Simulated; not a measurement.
# Pt8Mo4, PBEsol: a self-consistent calculation at fixed positions

Program: an electronic-structure code (development build), plane waves with its own PAW datasets. The cell is a slab in vacuum. It was generated, and needn't be a real material.

## Input

Lengths are in Å, energies in eV and positions fractional. Keys for the starting density, mixing and convergence are left out.

```yaml
crystal:
  lattice:
    - [3.853375, 0.0, 0.0]
    - [-2.086677, -4.238728, 0.0]
    - [0.0, 0.0, 26.52321813]
  atoms:
    - { symbol: Pt, position: [0.447421, 0.847809, 0.39386803] }
    - { symbol: Pt, position: [0.633352, 0.112744, 0.49125816] }
    - { symbol: Pt, position: [0.687167, 0.29995, 0.58148322] }
    - { symbol: Pt, position: [0.855107, 0.525094, 0.67952607] }
    - { symbol: Pt, position: [0.667523, 0.4284, 0.35575383] }
    - { symbol: Pt, position: [0.823697, 0.621146, 0.45854728] }
    - { symbol: Pt, position: [0.946482, 0.839991, 0.55556414] }
    - { symbol: Pt, position: [0.109194, 0.0705, 0.65236432] }
    - { symbol: Mo, position: [0.99939, 0.010729, 0.32047393] }
    - { symbol: Mo, position: [0.125228, 0.252682, 0.42812194] }
    - { symbol: Mo, position: [0.264349, 0.452851, 0.52516377] }
    - { symbol: Mo, position: [0.357907, 0.66508, 0.6194523] }
kpoints:
  mp_grid: { grid: [5, 4, 1], shift: [0.5, 0.5, 0.0] }
magnetization:
  spin_polarized: false
scf:
  occupations: { method: gaussian, width: 0.1948 }
  lower_state_search: "off"
hamiltonian:
  pseudopotentials: { kind: paw }
  xc: pbesol
efield:
  axis: 3
  dipole_correction: true
  amplitude: 0.033
basis:
  ecutwfc: 420
```

## Result

- Free energy: -118654.3195 eV per cell, -9887.8600 eV per atom (its zero depends on the PAW datasets)
- Energy extrapolated to zero smearing: -118654.2157 eV per cell
- Valence electrons: 200
- k-points at the start of the run: 10
- Spin: not polarised

Electrons near each atom are the smooth valence density's integral over a sphere (radii in Å: Pt 1.40, Mo 1.40). The spheres may overlap, only waves up to 11 Å⁻¹ are summed, and the values aren't ionic charges.

| Atom | Electrons |
|---|---|
| Pt 1 | 17.21 |
| Pt 2 | 17.70 |
| Pt 3 | 17.62 |
| Pt 4 | 17.14 |
| Pt 5 | 17.08 |
| Pt 6 | 17.52 |
| Pt 7 | 17.52 |
| Pt 8 | 17.19 |
| Mo 9 | 12.35 |
| Mo 10 | 13.00 |
| Mo 11 | 13.29 |
| Mo 12 | 13.04 |

Long-wave Fourier components of the smooth valence density, as its integral over the cell times exp(-iG·r), in electrons:

| h k l | d, Å | Re | Im |
|---|---|---|---|
| 0 0 1 | 26.523 | -153 | 7.98 |
| 0 0 2 | 13.262 | 51.6 | -8.15 |
| 0 0 3 | 8.841 | 23.9 | 1.36 |
| 0 0 4 | 6.631 | -32.6 | 4.09 |
| 0 0 5 | 5.305 | 0.52 | -2.12 |
| 0 0 6 | 4.420 | 20.9 | -4.25 |
| 0 1 0 | 4.239 | -7.07 | -4.45 |
| 0 1 1 | 4.186 | 4.22 | -5.05 |
| 0 1 -1 | 4.186 | 6.27 | 12.1 |
| 0 1 2 | 4.037 | -1.76 | 3.29 |
| 0 1 -2 | 4.037 | -1.29 | -7.01 |
| 0 1 3 | 3.822 | 2.09 | 7.27 |
| 0 1 -3 | 3.822 | -3.75 | -3.58 |
| 0 0 7 | 3.789 | -10.3 | 6.74 |

This state isn't known to be the ground state.
